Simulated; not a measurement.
# NaMgF3, BLYP: a self-consistent calculation at fixed positions

Program: an electronic-structure code (development build), plane waves with its own PAW datasets. The cell is a known structure type with other elements put in, at an estimated volume. It was generated, and needn't be a real material.

## Input

Lengths are in Å, energies in eV and positions fractional. Keys for the starting density, mixing and convergence are left out.

```yaml
crystal:
  lattice:
    - [3.773505, 0.0, 0.0]
    - [0.0, 3.773505, 0.0]
    - [0.0, 0.0, 3.773505]
  atoms:
    - { symbol: Na, position: [0.5, 0.5, 0.5] }
    - { symbol: Mg, position: [0.0, 0.0, 0.0] }
    - { symbol: F, position: [0.5, 0.0, 0.0] }
    - { symbol: F, position: [0.0, 0.5, 0.0] }
    - { symbol: F, position: [0.0, 0.0, 0.5] }
kpoints:
  mp_grid: { grid: [5, 5, 5], shift: [0.5, 0.5, 0.5] }
magnetization:
  spin_polarized: false
scf:
  occupations: { method: fermi_dirac }
  lower_state_search: "off"
hamiltonian:
  pseudopotentials: { kind: paw }
  xc: blyp
basis:
  ecutwfc: 420
```

## Result

- Free energy: -5856.5836 eV per cell, -1171.3167 eV per atom (its zero depends on the PAW datasets)
- Energy extrapolated to zero smearing: -5856.5836 eV per cell
- Valence electrons: 40
- k-points at the start of the run: 10
- Spin: not polarised

Electrons near each atom are the smooth valence density's integral over a sphere (radii in Å: Na 1.40, Mg 1.40, F 0.96). The spheres may overlap, only waves up to 11 Å⁻¹ are summed, and the values aren't ionic charges.

| Atom | Electrons |
|---|---|
| Na 1 | 8.20 |
| Mg 2 | 10.91 |
| F 3 | 6.80 |
| F 4 | 6.80 |
| F 5 | 6.80 |

Long-wave Fourier components of the smooth valence density, as its integral over the cell times exp(-iG·r), in electrons:

| h k l | d, Å | Re | Im |
|---|---|---|---|
| 0 0 1 | 3.773 | 6.67 | 0.00 |
| 0 1 0 | 3.773 | 6.67 | 0.00 |
| 1 0 0 | 3.773 | 6.67 | 0.00 |
| 0 1 1 | 2.668 | 7.89 | 0.00 |
| 0 1 -1 | 2.668 | 7.89 | 0.00 |
| 1 0 1 | 2.668 | 7.89 | 0.00 |
| 1 0 -1 | 2.668 | 7.89 | 0.00 |
| 1 1 0 | 2.668 | 7.89 | 0.00 |
| 1 -1 0 | 2.668 | 7.89 | 0.00 |
| 1 1 1 | 2.179 | -12.8 | 0.00 |
| 1 1 -1 | 2.179 | -12.8 | 0.00 |
| 1 -1 1 | 2.179 | -12.8 | 0.00 |
| 1 -1 -1 | 2.179 | -12.8 | 0.00 |
| 0 0 2 | 1.887 | 22.0 | 0.00 |

This state isn't known to be the ground state.
